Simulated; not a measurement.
# OsO6Ca2Ba2, r2SCAN0: a self-consistent calculation at fixed positions

Program: an electronic-structure code (development build), plane waves with its own PAW datasets. The system is an isolated atom, molecule or cluster in a periodic box.

## Input

Lengths are in Å, energies in eV and positions fractional. Keys for the starting density, mixing and convergence are left out.

```yaml
crystal:
  lattice:
    - [11.357872, 0.0, 0.0]
    - [0.0, 14.996345, 0.0]
    - [0.0, 0.0, 11.280967]
  atoms:
    - { symbol: Os, position: [0.448651414, 0.497836305, 0.448332372], spin: 2 }
    - { symbol: O, position: [0.453916777, 0.620658835, 0.463875443] }
    - { symbol: O, position: [0.544528389, 0.50621158, 0.318914705] }
    - { symbol: O, position: [0.316755311, 0.506371732, 0.347509839] }
    - { symbol: O, position: [0.444074301, 0.375287603, 0.425338866] }
    - { symbol: O, position: [0.581369773, 0.48969612, 0.546533164] }
    - { symbol: Ca, position: [0.460560199, 0.760097121, 0.484606889] }
    - { symbol: O, position: [0.351572194, 0.491881193, 0.578566465] }
    - { symbol: Ca, position: [0.435065396, 0.239902879, 0.405156401] }
    - { symbol: Ba, position: [0.683244689, 0.360704681, 0.395608341] }
    - { symbol: Ba, position: [0.478401291, 0.347063628, 0.681085295] }
kpoints:
  mp_grid: { grid: [1, 1, 1], shift: [0, 0, 0] }
magnetization:
  spin_polarized: true
scf:
  occupations: { method: fermi_dirac, width: 0.0335 }
hamiltonian:
  pseudopotentials: { kind: paw }
  xc: r2scan0
basis:
  ecutwfc: 500
```

## Result

- Free energy: -30366.5466 eV per cell, -2760.5951 eV per atom (its zero depends on the PAW datasets)
- Energy extrapolated to zero smearing: -30366.5466 eV per cell
- Valence electrons: 92
- k-points at the start of the run: 1
- Spin: collinear
- Total spin moment of the cell: about 0.0 μB

Electrons near each atom are the smooth valence density's integral over a sphere (radii in Å: Os 1.40, O 0.95, Ca 1.40, Ba 1.40). The spheres may overlap, only waves up to 11 Å⁻¹ are summed, and the values aren't ionic charges. The spin moments are the program's own, from other spheres that don't overlap.

| Atom | Electrons | Spin moment, μB |
|---|---|---|
| Os 1 | 16.36 | -0.21 |
| O 2 | 5.78 | -0.12 |
| O 3 | 5.69 | -0.01 |
| O 4 | 5.51 | 0.69 |
| O 5 | 5.85 | -0.06 |
| O 6 | 5.70 | -0.10 |
| Ca 7 | 8.37 | -0.04 |
| O 8 | 5.67 | 0.02 |
| Ca 9 | 8.54 | 0.01 |
| Ba 10 | 7.33 | 0.08 |
| Ba 11 | 7.29 | 0.02 |

Long-wave Fourier components of the smooth valence density, as its integral over the cell times exp(-iG·r), in electrons:

| h k l | d, Å | Re | Im |
|---|---|---|---|
| 0 1 0 | 14.996 | -58.4 | -15.1 |
| 1 0 0 | 11.358 | -73.1 | -13.4 |
| 0 0 1 | 11.281 | -70.6 | -18.2 |
| 1 1 0 | 9.054 | 48.2 | 18.3 |
| 1 -1 0 | 9.054 | 41.5 | -1.16 |
| 0 1 1 | 9.015 | 41.8 | 19.1 |
| 0 1 -1 | 9.015 | 46.3 | -4.71 |
| 1 0 1 | 8.004 | 55.7 | 23.6 |
| 1 0 -1 | 8.004 | 57.6 | -1.24 |
| 0 2 0 | 7.498 | 17.1 | 15.5 |
| 1 1 1 | 7.061 | -36.7 | -20.2 |
| 1 1 -1 | 7.061 | -37.9 | -0.22 |
| 1 -1 1 | 7.061 | -30.7 | -9.12 |
| 1 -1 -1 | 7.061 | -31.6 | 2.35 |

This state isn't known to be the ground state.
